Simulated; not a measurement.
# Ir2P4, PBEsol: a self-consistent calculation at fixed positions

Program: an electronic-structure code (development build), plane waves with its own PAW datasets. The cell is a known structure type with other elements put in, at an estimated volume. It was generated, and needn't be a real material.

## Input

Lengths are in Å, energies in eV and positions fractional. Keys for the starting density, mixing and convergence are left out.

```yaml
crystal:
  lattice:
    - [5.157263, 0.0, 0.0]
    - [0.0, 5.157263, 0.0]
    - [0.0, 0.0, 3.525064]
  atoms:
    - { symbol: Ir, position: [0.0, 0.0, 0.0] }
    - { symbol: Ir, position: [0.5, 0.5, 0.5] }
    - { symbol: P, position: [0.3066, 0.3066, 0.0] }
    - { symbol: P, position: [0.1934, 0.8066, 0.5] }
    - { symbol: P, position: [0.6934, 0.6934, 0.0] }
    - { symbol: P, position: [0.8066, 0.1934, 0.5] }
kpoints:
  mp_grid: { grid: [4, 4, 5], shift: [0.0, 0.0, 0.0] }
magnetization:
  spin_polarized: false
scf:
  occupations: { method: fermi_dirac }
  lower_state_search: "off"
hamiltonian:
  pseudopotentials: { kind: paw }
  xc: pbesol
total_charge: -2
basis:
  ecutwfc: 420
```

## Result

- Free energy: -26529.5586 eV per cell, -4421.5931 eV per atom (its zero depends on the PAW datasets)
- Energy extrapolated to zero smearing: -26529.5228 eV per cell
- Valence electrons: 56
- k-points at the start of the run: 18
- Spin: not polarised

Electrons near each atom are the smooth valence density's integral over a sphere (radii in Å: Ir 1.40, P 1.39). The spheres may overlap, only waves up to 11 Å⁻¹ are summed, and the values aren't ionic charges.

| Atom | Electrons |
|---|---|
| Ir 1 | 17.17 |
| Ir 2 | 17.17 |
| P 3 | 5.44 |
| P 4 | 5.44 |
| P 5 | 5.44 |
| P 6 | 5.44 |

Long-wave Fourier components of the smooth valence density, as its integral over the cell times exp(-iG·r), in electrons:

| h k l | d, Å | Re | Im |
|---|---|---|---|
| 1 1 0 | 3.647 | 24.6 | 0.00 |
| 1 -1 0 | 3.647 | 24.6 | 0.00 |
| 0 1 1 | 2.910 | 17.1 | 0.00 |
| 0 1 -1 | 2.910 | 17.1 | 0.00 |
| 1 0 1 | 2.910 | 17.1 | 0.00 |
| 1 0 -1 | 2.910 | 17.1 | 0.00 |
| 0 2 0 | 2.579 | 13.3 | 0.00 |
| 2 0 0 | 2.579 | 13.3 | 0.00 |
| 1 1 1 | 2.534 | -4.00 | 0.00 |
| 1 1 -1 | 2.534 | -4.00 | 0.00 |
| 1 -1 1 | 2.534 | 4.00 | 0.00 |
| 1 -1 -1 | 2.534 | 4.00 | 0.00 |
| 1 2 0 | 2.306 | 2.05 | 0.00 |
| 1 -2 0 | 2.306 | -2.05 | 0.00 |

This state isn't known to be the ground state.
